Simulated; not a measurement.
# Eu3Si6Ir6, PBE: a self-consistent calculation at fixed positions

Program: an electronic-structure code (development build), plane waves with its own PAW datasets. The cell is a slab in vacuum. It was generated, and needn't be a real material.

## Input

Lengths are in Å, energies in eV and positions fractional. Keys for the starting density, mixing and convergence are left out.

```yaml
crystal:
  lattice:
    - [4.080615, 0.0, 0.0]
    - [1.993148, 5.416903, 0.0]
    - [0.0, 0.0, 19.253136]
  atoms:
    - { symbol: Eu, position: [0.963512, 0.136851, 0.106353] }
    - { symbol: Eu, position: [0.717912, 0.530673, 0.293687] }
    - { symbol: Eu, position: [0.673497, 0.775751, 0.486558] }
    - { symbol: Si, position: [0.225428, 0.593812, 0.152946] }
    - { symbol: Si, position: [0.132398, 0.794166, 0.373996] }
    - { symbol: Si, position: [0.948295, 0.094963, 0.553541] }
    - { symbol: Si, position: [0.452928, 0.793866, 0.031415] }
    - { symbol: Si, position: [0.485681, 0.016744, 0.221626] }
    - { symbol: Si, position: [0.241138, 0.439381, 0.426545] }
    - { symbol: Ir, position: [0.227275, 0.560239, 0.044373] }
    - { symbol: Ir, position: [0.099859, 0.819508, 0.242139] }
    - { symbol: Ir, position: [0.899347, 0.23021, 0.461198] }
    - { symbol: Ir, position: [0.716837, 0.718243, 0.142613] }
    - { symbol: Ir, position: [0.450679, 0.984514, 0.347934] }
    - { symbol: Ir, position: [0.332548, 0.304119, 0.545075] }
kpoints:
  mp_grid: { grid: [5, 4, 1], shift: [0.5, 0.0, 0.0] }
magnetization:
  spin_polarized: false
scf:
  occupations: { method: fermi_dirac }
  lower_state_search: "off"
hamiltonian:
  pseudopotentials: { kind: paw }
  xc: pbe
basis:
  ecutwfc: 420
```

## Result

- Free energy: -101702.2649 eV per cell, -6780.1510 eV per atom (its zero depends on the PAW datasets)
- Energy extrapolated to zero smearing: -101700.9992 eV per cell
- Valence electrons: 177
- k-points at the start of the run: 11
- Spin: not polarised

Electrons near each atom are the smooth valence density's integral over a sphere (radii in Å: Eu 1.40, Si 1.40, Ir 1.40). The spheres may overlap, only waves up to 11 Å⁻¹ are summed, and the values aren't ionic charges.

| Atom | Electrons |
|---|---|
| Eu 1 | 14.84 |
| Eu 2 | 15.00 |
| Eu 3 | 14.92 |
| Si 4 | 5.81 |
| Si 5 | 4.53 |
| Si 6 | 4.88 |
| Si 7 | 4.72 |
| Si 8 | 4.18 |
| Si 9 | 4.11 |
| Ir 10 | 16.56 |
| Ir 11 | 16.65 |
| Ir 12 | 16.63 |
| Ir 13 | 16.86 |
| Ir 14 | 16.35 |
| Ir 15 | 16.21 |

Long-wave Fourier components of the smooth valence density, as its integral over the cell times exp(-iG·r), in electrons:

| h k l | d, Å | Re | Im |
|---|---|---|---|
| 0 0 1 | 19.253 | -25.8 | -86.2 |
| 0 0 2 | 9.627 | 25.9 | -17.9 |
| 0 0 3 | 6.418 | -23.9 | -15.1 |
| 0 1 0 | 5.417 | 0.47 | 15.9 |
| 0 1 1 | 5.214 | 15.7 | 15.7 |
| 0 1 -1 | 5.214 | -38.6 | 27.2 |
| 0 0 4 | 4.813 | 15.6 | -25.1 |
| 0 1 2 | 4.721 | -6.87 | -17.1 |
| 0 1 -2 | 4.721 | -9.89 | -33.9 |
| 0 1 3 | 4.139 | -10.9 | 2.26 |
| 0 1 -3 | 4.139 | -0.67 | 9.11 |
| 0 0 5 | 3.851 | -33.0 | -3.02 |
| 1 0 0 | 3.830 | 4.68 | 4.70 |
| 1 1 0 | 3.808 | -8.35 | -11.8 |

This state isn't known to be the ground state.
